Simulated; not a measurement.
# F6VHf, RPBE: a self-consistent calculation at fixed positions

Program: an electronic-structure code (development build), plane waves with its own PAW datasets. The cell is a slab in vacuum. It was generated, and needn't be a real material.

## Input

Lengths are in Å, energies in eV and positions fractional. Keys for the starting density, mixing and convergence are left out.

```yaml
crystal:
  lattice:
    - [5.466602, 0.0, 0.0]
    - [2.731429, 4.749455, 0.0]
    - [0.0, 0.0, 20.35661927]
  atoms:
    - { symbol: F, position: [0.468862, 0.938942, 0.52732666] }
    - { symbol: F, position: [0.794947, 0.303675, 0.42349501] }
    - { symbol: F, position: [0.287325, 0.268543, 0.4175546] }
    - { symbol: F, position: [0.974514, 0.933709, 0.52850572] }
    - { symbol: F, position: [0.951034, 0.491028, 0.52299335] }
    - { symbol: F, position: [0.265776, 0.788099, 0.42561195] }
    - { symbol: V, position: [0.770888, 0.823055, 0.5824454] }
    - { symbol: Hf, position: [0.094339, 0.129002, 0.47494683] }
kpoints:
  mp_grid: { grid: [4, 4, 1], shift: [0.0, 0.0, 0.0] }
magnetization:
  spin_polarized: false
scf:
  occupations: { method: fermi_dirac }
  lower_state_search: "off"
hamiltonian:
  pseudopotentials: { kind: paw }
  xc: rpbe
efield:
  axis: 3
  dipole_correction: true
basis:
  ecutwfc: 420
```

## Result

- Free energy: -23515.1151 eV per cell, -2939.3894 eV per atom (its zero depends on the PAW datasets)
- Energy extrapolated to zero smearing: -23514.9133 eV per cell
- Valence electrons: 81
- k-points at the start of the run: 10
- Spin: not polarised

Electrons near each atom are the smooth valence density's integral over a sphere (radii in Å: F 0.96, V 1.40, Hf 1.40). The spheres may overlap, only waves up to 11 Å⁻¹ are summed, and the values aren't ionic charges.

| Atom | Electrons |
|---|---|
| F 1 | 6.78 |
| F 2 | 6.83 |
| F 3 | 6.70 |
| F 4 | 6.87 |
| F 5 | 6.77 |
| F 6 | 6.73 |
| V 7 | 12.47 |
| Hf 8 | 25.46 |

Long-wave Fourier components of the smooth valence density, as its integral over the cell times exp(-iG·r), in electrons:

| h k l | d, Å | Re | Im |
|---|---|---|---|
| 0 0 1 | 20.357 | -75.5 | -4.33 |
| 0 0 2 | 10.178 | 60.7 | 7.94 |
| 0 0 3 | 6.785 | -40.8 | -10.0 |
| 0 0 4 | 5.089 | 20.6 | 9.85 |
| 0 1 0 | 4.750 | 23.3 | -7.73 |
| 1 0 0 | 4.739 | 24.9 | -6.44 |
| 1 1 0 | 4.737 | -5.88 | -21.2 |
| 0 1 1 | 4.625 | -33.3 | 9.72 |
| 0 1 -1 | 4.625 | -11.4 | 6.16 |
| 1 0 1 | 4.615 | -34.6 | 5.97 |
| 1 0 -1 | 4.615 | -13.9 | 7.72 |
| 1 1 1 | 4.614 | -2.23 | 13.4 |
| 1 1 -1 | 4.614 | 12.4 | 29.0 |
| 0 1 2 | 4.304 | 39.1 | -11.1 |

This state isn't known to be the ground state.
